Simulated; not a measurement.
# RbPbF3, RPBE: a self-consistent calculation at fixed positions

Program: an electronic-structure code (development build), plane waves with its own PAW datasets. The cell is a known structure type with other elements put in, then strained and with its atoms displaced. It was generated, and needn't be a real material.

## Input

Lengths are in Å, energies in eV and positions fractional. Keys for the starting density, mixing and convergence are left out.

```yaml
crystal:
  lattice:
    - [4.64236, 0.008412, -0.031673]
    - [0.008412, 4.674401, 0.066881]
    - [-0.031673, 0.066881, 4.655724]
  atoms:
    - { symbol: Rb, position: [0.000265, 0.956254, 0.027145] }
    - { symbol: Pb, position: [0.500608, 0.47417, 0.460503] }
    - { symbol: F, position: [0.964847, 0.455078, 0.478647] }
    - { symbol: F, position: [0.512397, 0.004905, 0.52588] }
    - { symbol: F, position: [0.523304, 0.485794, 0.958222] }
kpoints:
  mp_grid: { grid: [4, 4, 4], shift: [0.5, 0.5, 0.0] }
magnetization:
  spin_polarized: false
scf:
  occupations: { method: fermi_dirac }
  lower_state_search: "off"
hamiltonian:
  pseudopotentials: { kind: paw }
  xc: rpbe
basis:
  ecutwfc: 420
```

## Result

- Free energy: -17630.6644 eV per cell, -3526.1329 eV per atom (its zero depends on the PAW datasets)
- Energy extrapolated to zero smearing: -17630.6644 eV per cell
- Valence electrons: 44
- k-points at the start of the run: 32
- Spin: not polarised

Electrons near each atom are the smooth valence density's integral over a sphere (radii in Å: Rb 1.40, Pb 1.40, F 0.96). The spheres may overlap, only waves up to 11 Å⁻¹ are summed, and the values aren't ionic charges.

| Atom | Electrons |
|---|---|
| Rb 1 | 7.45 |
| Pb 2 | 12.02 |
| F 3 | 6.72 |
| F 4 | 6.71 |
| F 5 | 6.71 |

Long-wave Fourier components of the smooth valence density, as the integral over the cell of the density times exp(-iG·r), in electrons:

| h k l | d, Å | Re | Im |
|---|---|---|---|
| 0 1 0 | 4.673 | -10.4 | -2.52 |
| 0 0 1 | 4.654 | -10.4 | -1.74 |
| 1 0 0 | 4.642 | -10.7 | 2.84 |
| 0 1 1 | 3.346 | 6.44 | 5.28 |
| 1 0 -1 | 3.309 | 7.24 | 1.09 |
| 1 1 0 | 3.300 | 7.52 | 0.06 |
| 1 -1 0 | 3.287 | 6.58 | -3.24 |
| 1 0 1 | 3.264 | 6.83 | -2.81 |
| 0 1 -1 | 3.251 | 6.47 | 2.30 |
| 1 -1 -1 | 2.723 | 12.3 | -0.63 |
| 1 1 1 | 2.705 | 11.7 | 0.43 |
| 1 1 -1 | 2.679 | 11.5 | 2.66 |
| 1 -1 1 | 2.648 | 11.9 | -2.71 |
| 0 2 0 | 2.337 | 20.8 | 6.18 |

This state isn't known to be the ground state.
